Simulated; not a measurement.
# Cr2F2Cl2, a composed functional: a self-consistent calculation at fixed positions

Program: an electronic-structure code (development build), plane waves with its own PAW datasets. The cell is a known structure type with other elements put in, then strained and with its atoms displaced. It was generated, and needn't be a real material.

## Input

Lengths are in Å, energies in eV and positions fractional. Keys for the starting density, mixing and convergence are left out.

```yaml
crystal:
  lattice:
    - [3.684679, 0.043324, 0.064849]
    - [0.043204, 3.509984, 0.037068]
    - [0.137401, 0.078757, 7.59461]
  atoms:
    - { symbol: Cr, position: [0.024104, 0.537949, 0.062547], spin: 3.0 }
    - { symbol: Cr, position: [0.474916, 0.968193, 0.925786], spin: -3.0 }
    - { symbol: F, position: [0.98619, 0.956939, 0.940716] }
    - { symbol: F, position: [0.493819, 0.507977, 0.067796] }
    - { symbol: Cl, position: [0.992118, 0.008144, 0.312093] }
    - { symbol: Cl, position: [0.493608, 0.492607, 0.705661] }
kpoints:
  mp_grid: { grid: [3, 3, 1], shift: [0, 0, 0] }
magnetization:
  spin_polarized: true
scf:
  occupations: { method: cold, width: 0.0127 }
hamiltonian:
  pseudopotentials: { kind: paw }
  xc: { exchange: pbe, correlation: pbe, exx: { coeff: 0.117 } }
basis:
  ecutwfc: 420
```

## Result

The hybrid ran on the mesh above. Its free energy and density were then corrected to a 5×5×3 mesh, by adding the change that a PBE run showed between the two meshes.

- Free energy: -10530.9538 eV per cell, -1755.1590 eV per atom (its zero depends on the PAW datasets)
- Valence electrons: 56
- k-points at the start of the run: 5
- Spin: collinear
- Total spin moment of the cell: about -0.1 μB

Electrons near each atom are the smooth valence density's integral over a sphere (radii in Å: Cr 1.40, F 0.96, Cl 1.28). The spheres may overlap, only waves up to 11 Å⁻¹ are summed, and the values aren't ionic charges. The spin moments are the program's own, from other spheres that don't overlap.

| Atom | Electrons | Spin moment, μB |
|---|---|---|
| Cr 1 | 14.73 | 2.61 |
| Cr 2 | 14.25 | -2.72 |
| F 3 | 7.00 | 0.01 |
| F 4 | 6.94 | 0.01 |
| Cl 5 | 6.21 | 0.03 |
| Cl 6 | 6.28 | -0.04 |

Long-wave Fourier components of the smooth valence density, as its integral over the cell times exp(-iG·r), in electrons:

| h k l | d, Å | Re | Im |
|---|---|---|---|
| 0 0 1 | 7.590 | 31.5 | 0.72 |
| 0 0 2 | 3.795 | 14.8 | 1.43 |
| 1 0 0 | 3.682 | -0.04 | -2.98 |
| 0 1 0 | 3.509 | -0.14 | 5.87 |
| 1 0 1 | 3.360 | 0.17 | -14.1 |
| 1 0 -1 | 3.268 | -0.22 | 8.59 |
| 0 1 1 | 3.210 | -1.13 | 10.5 |
| 0 1 -1 | 3.160 | -0.29 | 0.76 |
| 1 0 2 | 2.691 | 1.32 | -3.96 |
| 0 1 2 | 2.603 | -0.87 | 26.5 |
| 1 0 -2 | 2.597 | 2.11 | 0.83 |
| 1 1 0 | 2.571 | -0.78 | 2.18 |
| 0 1 -2 | 2.551 | 0.35 | -18.7 |
| 0 0 3 | 2.530 | 12.5 | -0.48 |

This state isn't known to be the ground state.
